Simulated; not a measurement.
# Al2H8Ag2, PBE: a self-consistent calculation at fixed positions

Program: an electronic-structure code (development build), plane waves with its own PAW datasets. The cell is a known structure type with other elements put in, at an estimated volume. It was generated, and needn't be a real material.

## Input

Lengths are in Å, energies in eV and positions fractional. Keys for the starting density, mixing and convergence are left out.

```yaml
crystal:
  lattice:
    - [0.0, 4.91461, 0.0]
    - [4.91461, 0.0, 0.0]
    - [2.457305, 2.457305, -5.552795]
  atoms:
    - { symbol: Al, position: [0.5, 0.5, 0.0] }
    - { symbol: Al, position: [0.25, 0.75, 0.5] }
    - { symbol: H, position: [0.311, 0.909, 0.65] }
    - { symbol: H, position: [0.659, 0.289, 0.15] }
    - { symbol: H, position: [0.039, 0.441, 0.65] }
    - { symbol: H, position: [0.191, 0.561, 0.15] }
    - { symbol: H, position: [0.439, 0.341, 0.85] }
    - { symbol: H, position: [0.091, 0.961, 0.35] }
    - { symbol: H, position: [0.711, 0.809, 0.85] }
    - { symbol: H, position: [0.559, 0.689, 0.35] }
    - { symbol: Ag, position: [0.0, 0.0, 0.0] }
    - { symbol: Ag, position: [0.75, 0.25, 0.5] }
kpoints:
  mp_grid: { grid: [4, 4, 3], shift: [0.5, 0.5, 0.5] }
magnetization:
  spin_polarized: false
scf:
  occupations: { method: fermi_dirac, width: 0.0133 }
  lower_state_search: "off"
hamiltonian:
  pseudopotentials: { kind: paw }
  xc: pbe
basis:
  ecutwfc: 420
```

## Result

- Free energy: -16379.6898 eV per cell, -1364.9741 eV per atom (its zero depends on the PAW datasets)
- Energy extrapolated to zero smearing: -16379.6898 eV per cell
- Valence electrons: 52
- k-points at the start of the run: 24
- Spin: not polarised

Electrons near each atom are the smooth valence density's integral over a sphere (radii in Å: Al 1.40, H 0.66, Ag 1.40). The spheres may overlap, only waves up to 11 Å⁻¹ are summed, and the values aren't ionic charges.

| Atom | Electrons |
|---|---|
| Al 1 | 2.66 |
| Al 2 | 2.66 |
| H 3 | 0.70 |
| H 4 | 0.70 |
| H 5 | 0.70 |
| H 6 | 0.70 |
| H 7 | 0.70 |
| H 8 | 0.70 |
| H 9 | 0.70 |
| H 10 | 0.70 |
| Ag 11 | 17.76 |
| Ag 12 | 17.76 |

Long-wave Fourier components of the smooth valence density, as its integral over the cell times exp(-iG·r), in electrons:

| h k l | d, Å | Re | Im |
|---|---|---|---|
| 0 1 0 | 4.494 | 13.4 | -13.4 |
| 0 1 1 | 4.494 | 13.4 | 13.4 |
| 1 0 0 | 4.494 | 13.4 | 13.4 |
| 1 0 1 | 4.494 | 13.4 | -13.4 |
| 0 1 2 | 2.957 | 11.1 | -11.1 |
| 0 1 -1 | 2.957 | 11.1 | 11.1 |
| 1 0 2 | 2.957 | 11.1 | 11.1 |
| 1 0 -1 | 2.957 | 11.1 | -11.1 |
| 1 1 0 | 2.946 | 26.1 | 0.00 |
| 1 1 2 | 2.946 | 26.1 | 0.00 |
| 1 -1 1 | 2.946 | 26.1 | 0.00 |
| 1 -1 -1 | 2.946 | 26.1 | 0.00 |
| 0 0 2 | 2.776 | 23.0 | 0.00 |
| 0 2 1 | 2.457 | 18.9 | 0.00 |

This state isn't known to be the ground state.
